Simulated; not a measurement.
# CdHgSe2, PBE: a self-consistent calculation at fixed positions

Program: an electronic-structure code (development build), plane waves with its own PAW datasets. The cell is a known structure type with other elements put in, then strained and with its atoms displaced. It was generated, and needn't be a real material.

## Input

Lengths are in Å, energies in eV and positions fractional. Keys for the starting density, mixing and convergence are left out.

```yaml
crystal:
  lattice:
    - [3.49389, 1.99595, 0.010418]
    - [3.520336, -2.041404, -0.041189]
    - [0.183225, -0.088814, -6.993866]
  atoms:
    - { symbol: Cd, position: [0.052964, 0.971435, 0.037895] }
    - { symbol: Hg, position: [0.483183, 0.501629, 0.509624] }
    - { symbol: Se, position: [0.366227, 0.317816, 0.218015] }
    - { symbol: Se, position: [0.642989, 0.681666, 0.785711] }
kpoints:
  mp_grid: { grid: [5, 5, 3], shift: [0.0, 0.0, 0.0] }
magnetization:
  spin_polarized: false
scf:
  occupations: { method: fermi_dirac }
  lower_state_search: "off"
hamiltonian:
  pseudopotentials: { kind: paw }
  xc: pbe
basis:
  ecutwfc: 420
```

## Result

- Free energy: -33006.5965 eV per cell, -8251.6491 eV per atom (its zero depends on the PAW datasets)
- Energy extrapolated to zero smearing: -33006.5958 eV per cell
- Valence electrons: 72
- k-points at the start of the run: 38
- Spin: not polarised

Electrons near each atom are the smooth valence density's integral over a sphere (radii in Å: Cd 1.40, Hg 1.40, Se 1.40). The spheres may overlap, only waves up to 11 Å⁻¹ are summed, and the values aren't ionic charges.

| Atom | Electrons |
|---|---|
| Cd 1 | 18.74 |
| Hg 2 | 18.79 |
| Se 3 | 15.27 |
| Se 4 | 15.17 |

Long-wave Fourier components of the smooth valence density, as its integral over the cell times exp(-iG·r), in electrons:

| h k l | d, Å | Re | Im |
|---|---|---|---|
| 0 0 1 | 6.991 | 5.99 | -3.24 |
| 0 1 0 | 3.517 | -9.40 | 2.75 |
| 1 1 0 | 3.505 | 18.3 | -0.65 |
| 0 0 2 | 3.496 | 5.03 | -7.91 |
| 1 0 0 | 3.479 | -15.3 | -5.82 |
| 0 1 1 | 3.190 | 4.84 | -1.52 |
| 1 1 1 | 3.172 | 17.8 | -6.49 |
| 1 0 -1 | 3.123 | 40.1 | 0.57 |
| 1 0 1 | 3.107 | 4.73 | -6.07 |
| 1 1 -1 | 3.096 | -20.5 | -0.47 |
| 0 1 -1 | 3.096 | 43.1 | 6.41 |
| 0 1 2 | 2.527 | 0.81 | -2.07 |
| 1 1 2 | 2.514 | 34.7 | -7.97 |
| 1 0 -2 | 2.474 | 18.4 | -0.74 |

This state isn't known to be the ground state.
